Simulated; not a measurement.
# Nb2P2, a composed functional +U: a self-consistent calculation at fixed positions

Program: an electronic-structure code (development build), plane waves with its own PAW datasets. The cell is a known structure type with other elements put in, at an estimated volume. It was generated, and needn't be a real material.

## Input

Lengths are in Å, energies in eV and positions fractional. Keys for the starting density, mixing and convergence are left out.

```yaml
crystal:
  lattice:
    - [0.0, 3.349542, 0.0]
    - [3.349542, 0.0, 0.0]
    - [1.674771, 1.674771, -5.728421]
  atoms:
    - { symbol: Nb, position: [0.0, 0.0, 0.0] }
    - { symbol: Nb, position: [0.75, 0.25, 0.5] }
    - { symbol: P, position: [0.5, 0.5, 0.0] }
    - { symbol: P, position: [0.25, 0.75, 0.5] }
kpoints:
  mp_grid: { grid: [6, 6, 3], shift: [0.0, 0.0, 0.0] }
magnetization:
  spin_polarized: false
scf:
  occupations: { method: fermi_dirac }
  lower_state_search: "off"
hamiltonian:
  pseudopotentials: { kind: paw }
  xc:
    exchange: { pbe: { weight: 1.0, kappa: 0.575, mu: 0.2267 } }
    correlation: lda
  hubbard:
    projectors: all-electron-ortho-atomic
    sites: [{ species: Nb, l: d, u_eff: 2.12 }]
basis:
  ecutwfc: 420
```

## Result

- Free energy: -10729.0475 eV per cell, -2682.2619 eV per atom (its zero depends on the PAW datasets)
- Energy extrapolated to zero smearing: -10729.0172 eV per cell
- Valence electrons: 36
- k-points at the start of the run: 34
- Spin: not polarised

Electrons near each atom are the smooth valence density's integral over a sphere (radii in Å: Nb 1.40, P 1.39). The spheres may overlap, only waves up to 11 Å⁻¹ are summed, and the values aren't ionic charges.

| Atom | Electrons |
|---|---|
| Nb 1 | 11.70 |
| Nb 2 | 11.70 |
| P 3 | 5.17 |
| P 4 | 5.17 |

Eigenvalues of the Hubbard occupation matrices (for one spin):

- Nb 1 4d: 0.36 0.45 0.48 0.48 0.52
- Nb 2 4d: 0.36 0.45 0.48 0.48 0.52

Long-wave Fourier components of the smooth valence density, as its integral over the cell times exp(-iG·r), in electrons:

| h k l | d, Å | Re | Im |
|---|---|---|---|
| 0 1 0 | 3.215 | 5.26 | -5.26 |
| 0 1 1 | 3.215 | 5.26 | 5.26 |
| 1 0 0 | 3.215 | 5.26 | 5.26 |
| 1 0 1 | 3.215 | 5.26 | -5.26 |
| 0 0 2 | 2.864 | 16.3 | 0.00 |
| 0 1 -1 | 2.518 | 4.28 | 4.28 |
| 1 0 -1 | 2.518 | 4.28 | -4.28 |
| 0 1 2 | 2.518 | 4.28 | -4.28 |
| 1 0 2 | 2.518 | 4.28 | 4.28 |
| 1 1 0 | 2.189 | 10.0 | 0.00 |
| 1 1 2 | 2.189 | 10.0 | 0.00 |
| 1 -1 1 | 2.189 | 10.0 | 0.00 |
| 1 -1 -1 | 2.189 | 10.0 | 0.00 |
| 0 1 3 | 1.891 | 3.08 | 3.08 |

This state isn't known to be the ground state.
